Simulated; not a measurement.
# Zr2Pd6Si6, PBE: a self-consistent calculation at fixed positions

Program: an electronic-structure code (development build), plane waves with its own PAW datasets. The cell is strained, with displaced atoms. It was generated, and needn't be a real material.

## Input

Lengths are in Å, energies in eV and positions fractional. Keys for the starting density, mixing and convergence are left out.

```yaml
crystal:
  lattice:
    - [3.697108, -0.01737, 0.06516]
    - [1.883977, -7.793057, -0.033379]
    - [-0.120299, -0.059711, -6.976817]
  atoms:
    - { symbol: Zr, position: [0.006809, 0.977379, 0.746565] }
    - { symbol: Zr, position: [0.991512, 0.023589, 0.244097] }
    - { symbol: Pd, position: [0.159905, 0.650817, 0.449123] }
    - { symbol: Pd, position: [0.794591, 0.348979, 0.948403] }
    - { symbol: Pd, position: [0.823175, 0.351408, 0.546883] }
    - { symbol: Pd, position: [0.17953, 0.642413, 0.060296] }
    - { symbol: Pd, position: [0.668607, 0.677666, 0.755061] }
    - { symbol: Pd, position: [0.34374, 0.328843, 0.245446] }
    - { symbol: Si, position: [0.427405, 0.154643, 0.968275] }
    - { symbol: Si, position: [0.582351, 0.851707, 0.464676] }
    - { symbol: Si, position: [0.552907, 0.857612, 0.037264] }
    - { symbol: Si, position: [0.439211, 0.142255, 0.529941] }
    - { symbol: Si, position: [0.248497, 0.473817, 0.746158] }
    - { symbol: Si, position: [0.72558, 0.531602, 0.246498] }
kpoints:
  mp_grid: { grid: [5, 3, 3], shift: [0.5, 0.0, 0.0] }
magnetization:
  spin_polarized: false
scf:
  occupations: { method: fermi_dirac }
  lower_state_search: "off"
hamiltonian:
  pseudopotentials: { kind: paw }
  xc: pbe
basis:
  ecutwfc: 420
```

## Result

- Free energy: -54029.1227 eV per cell, -3859.2230 eV per atom (its zero depends on the PAW datasets)
- Energy extrapolated to zero smearing: -54029.0614 eV per cell
- Valence electrons: 156
- k-points at the start of the run: 23
- Spin: not polarised

Electrons near each atom are the smooth valence density's integral over a sphere (radii in Å: Zr 1.40, Pd 1.40, Si 1.40). The spheres may overlap, only waves up to 11 Å⁻¹ are summed, and the values aren't ionic charges.

| Atom | Electrons |
|---|---|
| Zr 1 | 10.18 |
| Zr 2 | 10.21 |
| Pd 3 | 17.69 |
| Pd 4 | 17.71 |
| Pd 5 | 17.63 |
| Pd 6 | 17.70 |
| Pd 7 | 17.71 |
| Pd 8 | 17.77 |
| Si 9 | 3.93 |
| Si 10 | 3.89 |
| Si 11 | 3.81 |
| Si 12 | 3.85 |
| Si 13 | 3.84 |
| Si 14 | 3.95 |

Long-wave Fourier components of the smooth valence density, as its integral over the cell times exp(-iG·r), in electrons:

| h k l | d, Å | Re | Im |
|---|---|---|---|
| 0 1 0 | 7.783 | -32.7 | -0.13 |
| 0 0 1 | 6.973 | 0.65 | -1.45 |
| 0 1 1 | 5.239 | -12.0 | 0.39 |
| 0 1 -1 | 5.149 | 10.9 | -2.21 |
| 0 2 0 | 3.892 | -15.5 | 0.21 |
| 1 1 0 | 3.603 | 19.3 | 2.94 |
| 1 0 0 | 3.588 | 16.4 | 2.06 |
| 0 0 2 | 3.486 | 3.75 | -1.46 |
| 0 2 1 | 3.424 | 1.78 | -1.27 |
| 0 2 -1 | 3.373 | -0.78 | 0.50 |
| 1 1 -1 | 3.241 | -28.3 | 1.21 |
| 1 0 -1 | 3.240 | 28.0 | 0.23 |
| 0 1 2 | 3.203 | -19.1 | -1.46 |
| 1 1 1 | 3.163 | 32.6 | -0.20 |

This state isn't known to be the ground state.
